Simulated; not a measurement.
# As2, PBE: a self-consistent calculation at fixed positions

Program: an electronic-structure code (development build), plane waves with its own PAW datasets. The system is an isolated atom, molecule or cluster in a periodic box.

## Input

Lengths are in Å, energies in eV and positions fractional. Keys for the starting density, mixing and convergence are left out.

```yaml
crystal:
  lattice:
    - [9.649427, 0.0, 0.0]
    - [0.0, 9.158859, 0.0]
    - [0.0, 0.0, 10.242003]
  atoms:
    - { symbol: As, position: [0.103795, 0.651467, 0.128967] }
    - { symbol: As, position: [0.137089, 0.856514, 0.235008] }
kpoints:
  mp_grid: { grid: [1, 1, 1], shift: [0.0, 0.0, 0.0] }
magnetization:
  spin_polarized: false
scf:
  occupations: { method: fermi_dirac }
  lower_state_search: "off"
hamiltonian:
  pseudopotentials: { kind: paw }
  xc: pbe
basis:
  ecutwfc: 420
```

## Result

- Free energy: -9710.4798 eV per cell, -4855.2399 eV per atom (its zero depends on the PAW datasets)
- Energy extrapolated to zero smearing: -9710.4798 eV per cell
- Valence electrons: 30
- k-points at the start of the run: 1
- Spin: not polarised

Electrons near each atom are the smooth valence density's integral over a sphere (radii in Å: As 1.40). The spheres may overlap, only waves up to 11 Å⁻¹ are summed, and the values aren't ionic charges.

| Atom | Electrons |
|---|---|
| As 1 | 13.87 |
| As 2 | 13.87 |

Long-wave Fourier components of the smooth valence density, as its integral over the cell times exp(-iG·r), in electrons:

| h k l | d, Å | Re | Im |
|---|---|---|---|
| 0 0 1 | 10.242 | 11.3 | -24.7 |
| 1 0 0 | 9.649 | 20.7 | -19.5 |
| 0 1 0 | 9.159 | 0.57 | 22.8 |
| 1 0 1 | 7.023 | -8.04 | -23.5 |
| 1 0 -1 | 7.023 | 24.7 | 10.1 |
| 0 1 1 | 6.827 | 14.2 | 6.02 |
| 0 1 -1 | 6.827 | -23.4 | 11.4 |
| 1 1 0 | 6.643 | 14.1 | 14.2 |
| 1 -1 0 | 6.643 | -15.6 | -17.3 |
| 1 1 1 | 5.573 | 11.6 | -4.30 |
| 1 1 -1 | 5.573 | -8.46 | 22.4 |
| 1 -1 1 | 5.573 | -24.4 | 7.66 |
| 1 -1 -1 | 5.573 | 6.74 | -15.4 |
| 0 0 2 | 5.121 | -13.2 | -15.2 |

This state isn't known to be the ground state.
